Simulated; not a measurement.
# SbO2Tb2, r2SCAN with spin-orbit coupling: a self-consistent calculation at fixed positions

Program: an electronic-structure code (development build), plane waves with its own PAW datasets. The cell is a known structure type with other elements put in, at an estimated volume. It was generated, and needn't be a real material.

## Input

Lengths are in Å, energies in eV and positions fractional. Keys for the starting density, mixing and convergence are left out.

```yaml
crystal:
  lattice:
    - [0.0, 3.926384, 0.0]
    - [3.926384, 0.0, 0.0]
    - [1.963192, 1.963192, -6.702353]
  atoms:
    - { symbol: Sb, position: [0.0, 0.0, 0.0] }
    - { symbol: O, position: [0.25, 0.75, 0.5] }
    - { symbol: O, position: [0.75, 0.25, 0.5] }
    - { symbol: Tb, position: [0.344, 0.344, 0.312], spin: 6, spin_axis: [0.0, 1.0, 0.0] }
    - { symbol: Tb, position: [0.656, 0.656, 0.688], spin: 6, spin_axis: [0.0, 1.0, 0.0] }
kpoints:
  mp_grid: { grid: [5, 5, 3], shift: [0.0, 0.0, 0.5] }
magnetization:
  noncollinear: true
  spin_orbit: true
scf:
  occupations: { method: methfessel_paxton, width: 0.1006 }
hamiltonian:
  pseudopotentials: { kind: paw_fr }
  xc: r2scan
basis:
  ecutwfc: 500
```

## Result

- Free energy: -27509.1807 eV per cell, -5501.8361 eV per atom (its zero depends on the PAW datasets)
- Energy extrapolated to zero smearing: -27509.1818 eV per cell
- Valence electrons: 65
- k-points at the start of the run: 38
- Spin: spinor wavefunctions
- Total spin moment of the cell: about (0.0, 12.1, 0.0) μB

Electrons near each atom are the smooth valence density's integral over a sphere (radii in Å: Sb 1.40, O 0.95, Tb 1.40). The spheres may overlap, only waves up to 11 Å⁻¹ are summed, and the values aren't ionic charges. The spin moments are the program's own, under a smooth weight round each atom that overlaps its neighbours', so an atom can show some of a neighbour's spin and they needn't add up to the total.

| Atom | Electrons | Spin moment (x, y, z), μB |
|---|---|---|
| Sb 1 | 13.12 | 0.00, 0.01, 0.00 |
| O 2 | 5.72 | 0.00, 0.15, 0.00 |
| O 3 | 5.72 | 0.00, 0.15, 0.00 |
| Tb 4 | 16.64 | 0.00, 5.80, 0.00 |
| Tb 5 | 16.64 | 0.00, 5.80, 0.00 |

Long-wave Fourier components of the smooth valence density, as its integral over the cell times exp(-iG·r), in electrons:

| h k l | d, Å | Re | Im |
|---|---|---|---|
| 0 0 1 | 6.702 | -10.9 | 0.00 |
| 0 1 0 | 3.768 | -4.24 | 0.00 |
| 0 1 1 | 3.768 | -4.24 | 0.00 |
| 1 0 0 | 3.768 | -4.24 | 0.00 |
| 1 0 1 | 3.768 | -4.25 | 0.00 |
| 0 0 2 | 3.351 | 1.81 | 0.00 |
| 0 1 2 | 2.949 | 30.9 | 0.00 |
| 0 1 -1 | 2.949 | 30.9 | 0.00 |
| 1 0 2 | 2.949 | 30.9 | 0.00 |
| 1 0 -1 | 2.949 | 30.9 | 0.00 |
| 1 1 1 | 2.776 | 21.2 | 0.00 |
| 1 -1 0 | 2.776 | 21.2 | 0.00 |
| 1 1 0 | 2.565 | 8.11 | 0.00 |
| 1 1 2 | 2.565 | 8.12 | 0.00 |

This state isn't known to be the ground state. An open f shell has many self-consistent states, and a run often ends in a higher one.
